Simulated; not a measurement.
# Au2Yb2Sb2, PBE: a self-consistent calculation at fixed positions

Program: an electronic-structure code (development build), plane waves with its own PAW datasets. The cell is a crystal's, with a point defect. It was generated, and needn't be a real material.

## Input

Lengths are in Å, energies in eV and positions fractional. Keys for the starting density, mixing and convergence are left out.

```yaml
crystal:
  lattice:
    - [4.671314, -0.008786, -0.002042]
    - [-2.343266, 4.000679, -0.054363]
    - [-0.003403, -0.106585, 8.017729]
  atoms:
    - { symbol: Au, position: [0.337789, 0.665622, 0.049116] }
    - { symbol: Au, position: [0.666963, 0.339127, 0.546986] }
    - { symbol: Yb, position: [0.999294, 0.990981, 0.257473] }
    - { symbol: Yb, position: [0.001678, 0.004595, 0.743334] }
    - { symbol: Sb, position: [0.331481, 0.669098, 0.479143] }
    - { symbol: Sb, position: [0.667441, 0.325013, 0.973371] }
kpoints:
  mp_grid: { grid: [5, 5, 3], shift: [0.0, 0.0, 0.5] }
magnetization:
  spin_polarized: false
scf:
  occupations: { method: fermi_dirac }
  lower_state_search: "off"
hamiltonian:
  pseudopotentials: { kind: paw }
  xc: pbe
basis:
  ecutwfc: 420
```

## Result

- Free energy: -66862.2658 eV per cell, -11143.7110 eV per atom (its zero depends on the PAW datasets)
- Energy extrapolated to zero smearing: -66862.1918 eV per cell
- Valence electrons: 116
- k-points at the start of the run: 38
- Spin: not polarised

Electrons near each atom are the smooth valence density's integral over a sphere (radii in Å: Au 1.40, Yb 1.40, Sb 1.40). The spheres may overlap, only waves up to 11 Å⁻¹ are summed, and the values aren't ionic charges.

| Atom | Electrons |
|---|---|
| Au 1 | 17.91 |
| Au 2 | 17.94 |
| Yb 3 | 22.00 |
| Yb 4 | 22.01 |
| Sb 5 | 13.24 |
| Sb 6 | 13.20 |

Long-wave Fourier components of the smooth valence density, as the integral over the cell of the density times exp(-iG·r), in electrons:

| h k l | d, Å | Re | Im |
|---|---|---|---|
| 0 0 1 | 8.015 | -2.13 | 0.27 |
| 1 -1 0 | 4.039 | 12.6 | -0.46 |
| 1 0 0 | 4.026 | 12.4 | 0.06 |
| 0 0 2 | 4.008 | 6.61 | -9.73 |
| 0 1 0 | 3.995 | 12.6 | 0.56 |
| 1 -1 1 | 3.626 | 6.60 | 5.63 |
| 1 0 -1 | 3.619 | 7.36 | -4.58 |
| 0 1 -1 | 3.615 | -12.0 | 4.30 |
| 1 -1 -1 | 3.589 | -10.2 | 5.85 |
| 1 0 1 | 3.577 | -11.2 | -4.54 |
| 0 1 1 | 3.538 | 10.1 | 4.04 |
| 0 1 -2 | 2.869 | -49.9 | -4.80 |
| 1 -1 2 | 2.864 | -48.4 | 4.07 |
| 1 0 -2 | 2.861 | -48.6 | -3.96 |

This state isn't known to be the ground state.
